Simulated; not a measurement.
# BiK3F6, PBE: a self-consistent calculation at fixed positions

Program: an electronic-structure code (development build), plane waves with its own PAW datasets. The cell is a known structure type with other elements put in, then strained and with its atoms displaced. It was generated, and needn't be a real material.

## Input

Lengths are in Å, energies in eV and positions fractional. Keys for the starting density, mixing and convergence are left out.

```yaml
crystal:
  lattice:
    - [0.010803, 4.782534, 4.645051]
    - [4.730026, 0.038282, 4.617572]
    - [4.792719, 4.817748, -0.024411]
  atoms:
    - { symbol: Bi, position: [0.002619, 0.997338, 0.010112] }
    - { symbol: K, position: [0.492448, 0.549308, 0.465885] }
    - { symbol: F, position: [0.730846, 0.220946, 0.205144] }
    - { symbol: F, position: [0.235368, 0.788704, 0.254176] }
    - { symbol: F, position: [0.162802, 0.804421, 0.767474] }
    - { symbol: F, position: [0.760292, 0.215584, 0.797992] }
    - { symbol: F, position: [0.162493, 0.293974, 0.80181] }
    - { symbol: F, position: [0.721314, 0.785938, 0.230987] }
    - { symbol: K, position: [0.289549, 0.293922, 0.207273] }
    - { symbol: K, position: [0.733513, 0.728575, 0.790629] }
kpoints:
  mp_grid: { grid: [4, 4, 3], shift: [0.5, 0.5, 0.0] }
magnetization:
  spin_polarized: false
scf:
  occupations: { method: methfessel_paxton, width: 0.0999 }
  lower_state_search: "off"
hamiltonian:
  pseudopotentials: { kind: paw }
  xc: pbe
basis:
  ecutwfc: 420
```

## Result

- Free energy: -21868.2070 eV per cell, -2186.8207 eV per atom (its zero depends on the PAW datasets)
- Energy extrapolated to zero smearing: -21868.2070 eV per cell
- Valence electrons: 84
- k-points at the start of the run: 24
- Spin: not polarised

Electrons near each atom are the smooth valence density's integral over a sphere (radii in Å: Bi 1.40, K 1.40, F 0.96). The spheres may overlap, only waves up to 11 Å⁻¹ are summed, and the values aren't ionic charges.

| Atom | Electrons |
|---|---|
| Bi 1 | 12.91 |
| K 2 | 8.02 |
| F 3 | 6.74 |
| F 4 | 6.70 |
| F 5 | 6.71 |
| F 6 | 6.69 |
| F 7 | 6.69 |
| F 8 | 6.71 |
| K 9 | 7.78 |
| K 10 | 7.77 |

Long-wave Fourier components of the smooth valence density, as its integral over the cell times exp(-iG·r), in electrons:

| h k l | d, Å | Re | Im |
|---|---|---|---|
| 0 0 1 | 5.503 | 15.7 | -2.65 |
| 1 1 1 | 5.465 | 8.07 | 0.51 |
| 1 0 0 | 5.450 | 7.98 | 1.41 |
| 0 1 0 | 5.408 | 8.03 | 2.44 |
| 1 0 1 | 4.781 | 16.1 | 12.4 |
| 0 1 1 | 4.755 | 17.4 | -7.07 |
| 1 1 0 | 4.643 | 17.8 | 1.87 |
| 1 1 2 | 3.398 | 15.7 | -3.36 |
| 1 -1 0 | 3.346 | 13.6 | 3.63 |
| 1 0 -1 | 3.341 | 15.6 | -6.79 |
| 2 1 1 | 3.332 | 11.2 | 1.83 |
| 0 1 -1 | 3.329 | 12.6 | -4.60 |
| 1 2 1 | 3.304 | 13.9 | -6.27 |
| 1 0 2 | 2.888 | 0.64 | -0.67 |

This state isn't known to be the ground state.
